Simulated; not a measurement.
# Ba2CaTeO6, PBE: a self-consistent calculation at fixed positions

Program: an electronic-structure code (development build), plane waves with its own PAW datasets. The cell is strained, with displaced atoms. It was generated, and needn't be a real material.

## Input

Lengths are in Å, energies in eV and positions fractional. Keys for the starting density, mixing and convergence are left out.

```yaml
crystal:
  lattice:
    - [-0.027287, 4.398156, 4.220148]
    - [4.231608, 0.079333, 4.113528]
    - [4.284214, 4.344143, 0.026727]
  atoms:
    - { symbol: Ba, position: [0.292321, 0.211206, 0.249792] }
    - { symbol: Ba, position: [0.767762, 0.746171, 0.7471] }
    - { symbol: Ca, position: [0.011529, 0.019451, 0.972295] }
    - { symbol: Te, position: [0.499526, 0.49327, 0.484968] }
    - { symbol: O, position: [0.763585, 0.260216, 0.248205] }
    - { symbol: O, position: [0.272406, 0.748292, 0.234267] }
    - { symbol: O, position: [0.280292, 0.734982, 0.709661] }
    - { symbol: O, position: [0.749906, 0.290788, 0.725785] }
    - { symbol: O, position: [0.272408, 0.257214, 0.74011] }
    - { symbol: O, position: [0.704382, 0.715932, 0.306682] }
kpoints:
  mp_grid: { grid: [4, 4, 4], shift: [0.5, 0.5, 0.0] }
magnetization:
  spin_polarized: false
scf:
  occupations: { method: fermi_dirac }
  lower_state_search: "off"
hamiltonian:
  pseudopotentials: { kind: paw }
  xc: pbe
basis:
  ecutwfc: 420
```

## Result

- Free energy: -24107.7466 eV per cell, -2410.7747 eV per atom (its zero depends on the PAW datasets)
- Energy extrapolated to zero smearing: -24107.7466 eV per cell
- Valence electrons: 82
- k-points at the start of the run: 32
- Spin: not polarised

Electrons near each atom are the smooth valence density's integral over a sphere (radii in Å: Ba 1.40, Ca 1.40, Te 1.40, O 0.95). The spheres may overlap, only waves up to 11 Å⁻¹ are summed, and the values aren't ionic charges.

| Atom | Electrons |
|---|---|
| Ba 1 | 7.36 |
| Ba 2 | 7.35 |
| Ca 3 | 8.87 |
| Te 4 | 15.08 |
| O 5 | 5.67 |
| O 6 | 5.65 |
| O 7 | 5.69 |
| O 8 | 5.64 |
| O 9 | 5.74 |
| O 10 | 5.81 |

Long-wave Fourier components of the smooth valence density, as its integral over the cell times exp(-iG·r), in electrons:

| h k l | d, Å | Re | Im |
|---|---|---|---|
| 1 0 0 | 4.981 | -9.41 | -0.42 |
| 1 1 1 | 4.936 | -7.59 | -1.80 |
| 0 0 1 | 4.896 | -8.73 | 0.31 |
| 0 1 0 | 4.815 | -7.08 | -1.17 |
| 1 0 1 | 4.330 | 18.3 | 2.46 |
| 0 1 1 | 4.271 | 18.4 | -1.83 |
| 1 1 0 | 4.151 | 18.5 | -5.16 |
| 1 1 2 | 3.050 | 12.8 | -0.24 |
| 2 1 1 | 3.045 | 13.0 | -1.48 |
| 1 -1 0 | 3.031 | 12.6 | -1.44 |
| 1 0 -1 | 3.006 | 13.5 | -4.77 |
| 0 1 -1 | 2.950 | 12.9 | -2.13 |
| 1 2 1 | 2.949 | 12.2 | -1.32 |
| 2 0 1 | 2.621 | -2.59 | -1.01 |

This state isn't known to be the ground state.
